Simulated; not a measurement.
# Ga4Ti2Er, PBE +U: a self-consistent calculation at fixed positions

Program: an electronic-structure code (development build), plane waves with its own PAW datasets. The cell matches entry 1524446 of the Crystallography Open Database, at 0.976 times its volume per atom.

## Input

Lengths are in Å, energies in eV and positions fractional. Keys for the starting density, mixing and convergence are left out.

```yaml
crystal:
  lattice:
    - [-3.32599382, 3.32599382, 2.7129714]
    - [3.32599382, -3.32599382, 2.7129714]
    - [3.32599382, 3.32599382, -2.7129714]
  atoms:
    - { symbol: Ga, position: [0.3, 0.3, 0.6] }
    - { symbol: Ga, position: [0.3, 0.7, 0.0] }
    - { symbol: Ga, position: [0.7, 0.7, 0.4] }
    - { symbol: Ga, position: [0.7, 0.3, 0.0] }
    - { symbol: Ti, position: [0.75, 0.25, 0.5] }
    - { symbol: Ti, position: [0.25, 0.75, 0.5] }
    - { symbol: Er, position: [0.0, 0.0, 0.0] }
kpoints:
  mp_grid: { grid: [4, 4, 4], shift: [0.5, 0.5, 0.5] }
magnetization:
  spin_polarized: true
scf:
  occupations: { method: fermi_dirac, width: 0.0324 }
hamiltonian:
  pseudopotentials: { kind: paw }
  xc: pbe
  hubbard:
    projectors: atomic
    sites:
      - { species: Er, l: f, u_eff: 5.69 }
      - { species: Ti, l: d, u_eff: 1.62 }
basis:
  ecutwfc: 420
```

## Result

- Free energy: -32217.7669 eV per cell, -4602.5381 eV per atom (its zero depends on the PAW datasets)
- Energy extrapolated to zero smearing: -32217.7618 eV per cell
- Valence electrons: 98
- k-points at the start of the run: 32 (the crystal's symmetry wasn't imposed)
- Spin: collinear
- Total spin moment of the cell: about 0.8 μB

Electrons near each atom are the smooth valence density's integral over a sphere (radii in Å: Ga 1.40, Ti 1.40, Er 1.40). The spheres may overlap, only waves up to 11 Å⁻¹ are summed, and the values aren't ionic charges. The spin moments are the program's own, from other spheres that don't overlap.

| Atom | Electrons | Spin moment, μB |
|---|---|---|
| Ga 1 | 12.29 | 0.01 |
| Ga 2 | 12.29 | 0.01 |
| Ga 3 | 12.29 | 0.01 |
| Ga 4 | 12.29 | 0.01 |
| Ti 5 | 10.97 | -0.90 |
| Ti 6 | 10.97 | -0.90 |
| Er 7 | 19.87 | 3.05 |

Long-wave Fourier components of the smooth valence density, as its integral over the cell times exp(-iG·r), in electrons:

| h k l | d, Å | Re | Im |
|---|---|---|---|
| 0 0 1 | 4.704 | 3.01 | 0.00 |
| 1 -1 0 | 4.704 | 3.01 | 0.00 |
| 0 1 0 | 4.205 | 4.17 | 0.00 |
| 0 1 -1 | 4.205 | 4.17 | 0.00 |
| 1 0 0 | 4.205 | 4.17 | 0.00 |
| 1 0 -1 | 4.205 | 4.17 | 0.00 |
| 1 -1 1 | 3.326 | -0.07 | 0.00 |
| 1 -1 -1 | 3.326 | -0.07 | 0.00 |
| 1 1 -1 | 2.713 | 34.5 | 0.00 |
| 0 1 1 | 2.608 | 21.2 | 0.00 |
| 0 1 -2 | 2.608 | 21.2 | 0.00 |
| 1 0 1 | 2.608 | 21.2 | 0.00 |
| 1 0 -2 | 2.608 | 21.2 | 0.00 |
| 1 -2 0 | 2.608 | 21.2 | 0.00 |

This state isn't known to be the ground state. An open f shell has many self-consistent states, and a run often ends in a higher one.
